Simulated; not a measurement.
# Sr4F4Cl4Be, r2SCAN: a self-consistent calculation at fixed positions

Program: an electronic-structure code (development build), plane waves with its own PAW datasets. The cell is a crystal's, with a point defect. It was generated, and needn't be a real material.

## Input

Lengths are in Å, energies in eV and positions fractional. Keys for the starting density, mixing and convergence are left out.

```yaml
crystal:
  lattice:
    - [4.04364, -0.10826, -6.908838]
    - [-0.037489, 4.089971, 0.041966]
    - [4.00469, 0.033282, 6.885741]
  atoms:
    - { symbol: Sr, position: [0.02344, 0.251259, 0.219308] }
    - { symbol: Sr, position: [0.521386, 0.24901, 0.726455] }
    - { symbol: Sr, position: [0.474445, 0.759481, 0.277542] }
    - { symbol: Sr, position: [0.975664, 0.749126, 0.770074] }
    - { symbol: F, position: [0.381717, 0.248944, 0.374165] }
    - { symbol: F, position: [0.869732, 0.246513, 0.870747] }
    - { symbol: F, position: [0.128645, 0.746478, 0.127886] }
    - { symbol: F, position: [0.61282, 0.751537, 0.615841] }
    - { symbol: Cl, position: [0.301132, 0.248037, 0.942616] }
    - { symbol: Cl, position: [0.803556, 0.256282, 0.448538] }
    - { symbol: Cl, position: [0.18811, 0.742096, 0.551777] }
    - { symbol: Cl, position: [0.693802, 0.73453, 0.053555] }
    - { symbol: Be, position: [0.162278, 0.264157, 0.618717] }
kpoints:
  mp_grid: { grid: [3, 5, 3], shift: [0.0, 0.5, 0.5] }
magnetization:
  spin_polarized: false
scf:
  occupations: { method: fermi_dirac }
  lower_state_search: "off"
hamiltonian:
  pseudopotentials: { kind: paw }
  xc: r2scan
total_charge: 1
basis:
  ecutwfc: 500
```

## Result

- Free energy: -21922.4749 eV per cell, -1686.3442 eV per atom (its zero depends on the PAW datasets)
- Energy extrapolated to zero smearing: -21922.4496 eV per cell
- Valence electrons: 97
- k-points at the start of the run: 23
- Spin: not polarised

Electrons near each atom are the smooth valence density's integral over a sphere (radii in Å: Sr 1.40, F 0.96, Cl 1.28, Be 1.31). The spheres may overlap, only waves up to 11 Å⁻¹ are summed, and the values aren't ionic charges.

| Atom | Electrons |
|---|---|
| Sr 1 | 8.05 |
| Sr 2 | 8.08 |
| Sr 3 | 8.05 |
| Sr 4 | 8.02 |
| F 5 | 6.76 |
| F 6 | 6.76 |
| F 7 | 6.76 |
| F 8 | 6.76 |
| Cl 9 | 6.26 |
| Cl 10 | 6.25 |
| Cl 11 | 6.35 |
| Cl 12 | 6.26 |
| Be 13 | 2.04 |

Long-wave Fourier components of the smooth valence density, as its integral over the cell times exp(-iG·r), in electrons:

| h k l | d, Å | Re | Im |
|---|---|---|---|
| 1 0 0 | 6.967 | 0.20 | -1.37 |
| 0 0 1 | 6.934 | -1.63 | 0.96 |
| 1 0 -1 | 6.896 | 20.1 | 0.10 |
| 0 1 0 | 4.089 | -0.50 | -1.01 |
| 1 0 1 | 4.024 | 0.64 | 0.97 |
| 2 0 -1 | 4.001 | -1.43 | 0.56 |
| 1 0 -2 | 3.983 | 0.57 | 2.15 |
| 1 -1 0 | 3.567 | -0.41 | 0.25 |
| 1 -1 -1 | 3.549 | -7.10 | -1.14 |
| 0 1 -1 | 3.531 | -1.24 | 0.02 |
| 0 1 1 | 3.514 | 1.06 | 0.09 |
| 1 1 0 | 3.487 | -0.65 | -0.63 |
| 1 1 -1 | 3.486 | 8.43 | -0.31 |
| 2 0 0 | 3.483 | 8.20 | -0.80 |

This state isn't known to be the ground state.
